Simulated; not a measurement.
# Nd4O4Cl4, PBE +U: a self-consistent calculation at fixed positions

Program: an electronic-structure code (development build), plane waves with its own PAW datasets. The cell is a slab in vacuum. It was generated, and needn't be a real material.

## Input

Lengths are in Å, energies in eV and positions fractional. Keys for the starting density, mixing and convergence are left out.

```yaml
crystal:
  lattice:
    - [6.670721, 0.0, 0.0]
    - [0.008305, -5.576398, 0.0]
    - [0.0, 0.0, 18.077474]
  atoms:
    - { symbol: Nd, position: [0.190871, 0.379948, 0.035568], spin: 3.0 }
    - { symbol: Nd, position: [0.16098, 0.869733, 0.196062], spin: 3.0 }
    - { symbol: Nd, position: [0.8301, 0.890107, 0.041827], spin: 3.0 }
    - { symbol: Nd, position: [0.811707, 0.374778, 0.199662], spin: 3.0 }
    - { symbol: O, position: [0.999427, 0.633688, 0.114841] }
    - { symbol: O, position: [0.980789, 0.121328, 0.272094] }
    - { symbol: O, position: [0.98039, 0.138062, 0.107908] }
    - { symbol: O, position: [0.985126, 0.599395, 0.268293] }
    - { symbol: Cl, position: [0.618046, 0.375282, 0.040297] }
    - { symbol: Cl, position: [0.631719, 0.877497, 0.1872] }
    - { symbol: Cl, position: [0.350679, 0.867721, 0.037566] }
    - { symbol: Cl, position: [0.356793, 0.391038, 0.188544] }
kpoints:
  mp_grid: { grid: [3, 3, 1], shift: [0.5, 0.0, 0.0] }
magnetization:
  spin_polarized: true
scf:
  occupations: { method: fermi_dirac }
hamiltonian:
  pseudopotentials: { kind: paw }
  xc: pbe
  hubbard:
    sites: [{ species: Nd, l: f, u_eff: 7.47 }]
    projectors: all-electron-ortho-atomic
basis:
  ecutwfc: 420
```

## Result

- Free energy: -35924.9813 eV per cell, -2993.7484 eV per atom (its zero depends on the PAW datasets)
- Energy extrapolated to zero smearing: -35924.9173 eV per cell
- Valence electrons: 108
- k-points at the start of the run: 5
- Spin: collinear
- Total spin moment of the cell: about 12.0 μB

Electrons near each atom are the smooth valence density's integral over a sphere (radii in Å: Nd 1.40, O 0.95, Cl 1.28). The spheres may overlap, only waves up to 11 Å⁻¹ are summed, and the values aren't ionic charges. The spin moments are the program's own, from other spheres that don't overlap.

| Atom | Electrons | Spin moment, μB |
|---|---|---|
| Nd 1 | 11.38 | 2.96 |
| Nd 2 | 11.51 | 2.85 |
| Nd 3 | 11.59 | 2.82 |
| Nd 4 | 11.64 | 2.79 |
| O 5 | 5.73 | -0.04 |
| O 6 | 5.50 | -0.51 |
| O 7 | 5.75 | -0.04 |
| O 8 | 5.56 | -0.38 |
| Cl 9 | 6.25 | 0.00 |
| Cl 10 | 6.25 | -0.02 |
| Cl 11 | 6.24 | 0.00 |
| Cl 12 | 6.25 | -0.01 |

Long-wave Fourier components of the smooth valence density, as its integral over the cell times exp(-iG·r), in electrons:

| h k l | d, Å | Re | Im |
|---|---|---|---|
| 0 0 1 | 18.078 | 61.1 | -68.1 |
| 0 0 2 | 9.039 | -5.01 | -50.9 |
| 1 0 0 | 6.671 | 27.3 | 1.24 |
| 1 0 1 | 6.258 | 11.4 | -22.7 |
| 1 0 -1 | 6.258 | 6.45 | 20.6 |
| 0 0 3 | 6.026 | -5.65 | -5.30 |
| 0 1 0 | 5.576 | -0.99 | -0.44 |
| 1 0 2 | 5.367 | -9.62 | -12.5 |
| 1 0 -2 | 5.367 | -10.8 | 5.99 |
| 0 1 1 | 5.329 | 0.22 | 1.06 |
| 0 1 -1 | 5.329 | 0.04 | -1.04 |
| 0 1 2 | 4.746 | 2.61 | -0.62 |
| 0 1 -2 | 4.746 | 0.33 | -0.27 |
| 0 0 4 | 4.519 | 20.4 | -4.40 |

A later search on this cell and these settings reached a state 11 meV per atom lower, so the state above isn't the ground state. An open f shell has many self-consistent states, and a run often ends in a higher one.
